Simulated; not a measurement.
# Bi2O9SrTa2, PBE: a self-consistent calculation at fixed positions

Program: an electronic-structure code (development build), plane waves with its own PAW datasets. The cell is strained, with displaced atoms. It was generated, and needn't be a real material.

## Input

Lengths are in Å, energies in eV and positions fractional. Keys for the starting density, mixing and convergence are left out.

```yaml
crystal:
  lattice:
    - [0.007511, 3.984176, -0.003372]
    - [3.985382, 0.007511, 0.001583]
    - [1.991378, 2.006638, -12.817202]
  atoms:
    - { symbol: Bi, position: [0.180437, 0.205703, 0.61018] }
    - { symbol: Bi, position: [0.810246, 0.806356, 0.397897] }
    - { symbol: O, position: [0.499662, 0.508531, 0.001967] }
    - { symbol: O, position: [0.376884, 0.341227, 0.316152] }
    - { symbol: O, position: [0.701695, 0.669647, 0.688012] }
    - { symbol: Sr, position: [0.026086, 0.992603, 0.000475] }
    - { symbol: O, position: [0.755674, 0.215359, 0.504828] }
    - { symbol: O, position: [0.231019, 0.72822, 0.507065] }
    - { symbol: O, position: [0.582221, 0.071311, 0.839887] }
    - { symbol: O, position: [0.058589, 0.58107, 0.85666] }
    - { symbol: O, position: [0.395667, 0.94102, 0.138719] }
    - { symbol: O, position: [0.90839, 0.442511, 0.157507] }
    - { symbol: Ta, position: [0.442454, 0.407555, 0.168983] }
    - { symbol: Ta, position: [0.574502, 0.575037, 0.830506] }
kpoints:
  mp_grid: { grid: [5, 5, 2], shift: [0.5, 0.5, 0.0] }
magnetization:
  spin_polarized: false
scf:
  occupations: { method: fermi_dirac }
  lower_state_search: "off"
hamiltonian:
  pseudopotentials: { kind: paw }
  xc: pbe
basis:
  ecutwfc: 420
```

## Result

- Free energy: -53318.6327 eV per cell, -3808.4738 eV per atom (its zero depends on the PAW datasets)
- Energy extrapolated to zero smearing: -53318.6327 eV per cell
- Valence electrons: 120
- k-points at the start of the run: 26
- Spin: not polarised

Electrons near each atom are the smooth valence density's integral over a sphere (radii in Å: Bi 1.40, O 0.95, Sr 1.40, Ta 1.40). The spheres may overlap, only waves up to 11 Å⁻¹ are summed, and the values aren't ionic charges.

| Atom | Electrons |
|---|---|
| Bi 1 | 12.47 |
| Bi 2 | 12.44 |
| O 3 | 5.70 |
| O 4 | 5.66 |
| O 5 | 5.70 |
| Sr 6 | 8.05 |
| O 7 | 5.57 |
| O 8 | 5.57 |
| O 9 | 5.77 |
| O 10 | 5.76 |
| O 11 | 5.76 |
| O 12 | 5.80 |
| Ta 13 | 11.92 |
| Ta 14 | 11.88 |

Long-wave Fourier components of the smooth valence density, as the integral over the cell of the density times exp(-iG·r), in electrons:

| h k l | d, Å | Re | Im |
|---|---|---|---|
| 0 0 1 | 12.816 | 2.42 | 1.15 |
| 0 0 2 | 6.408 | 4.83 | -1.30 |
| 0 0 3 | 4.272 | -17.4 | -0.88 |
| 0 1 0 | 3.938 | -12.0 | 0.12 |
| 1 0 1 | 3.938 | -14.2 | 0.53 |
| 0 1 1 | 3.938 | -13.1 | 0.95 |
| 1 0 0 | 3.936 | -10.4 | 1.75 |
| 1 0 2 | 3.613 | -3.16 | -3.83 |
| 0 1 -1 | 3.613 | -4.51 | 0.20 |
| 0 1 2 | 3.611 | -4.38 | 1.75 |
| 1 0 -1 | 3.608 | -7.20 | -3.95 |
| 0 0 4 | 3.204 | -17.0 | -0.92 |
| 1 0 3 | 3.148 | 25.7 | 0.17 |
| 0 1 -2 | 3.148 | 26.5 | 2.52 |

This state isn't known to be the ground state.
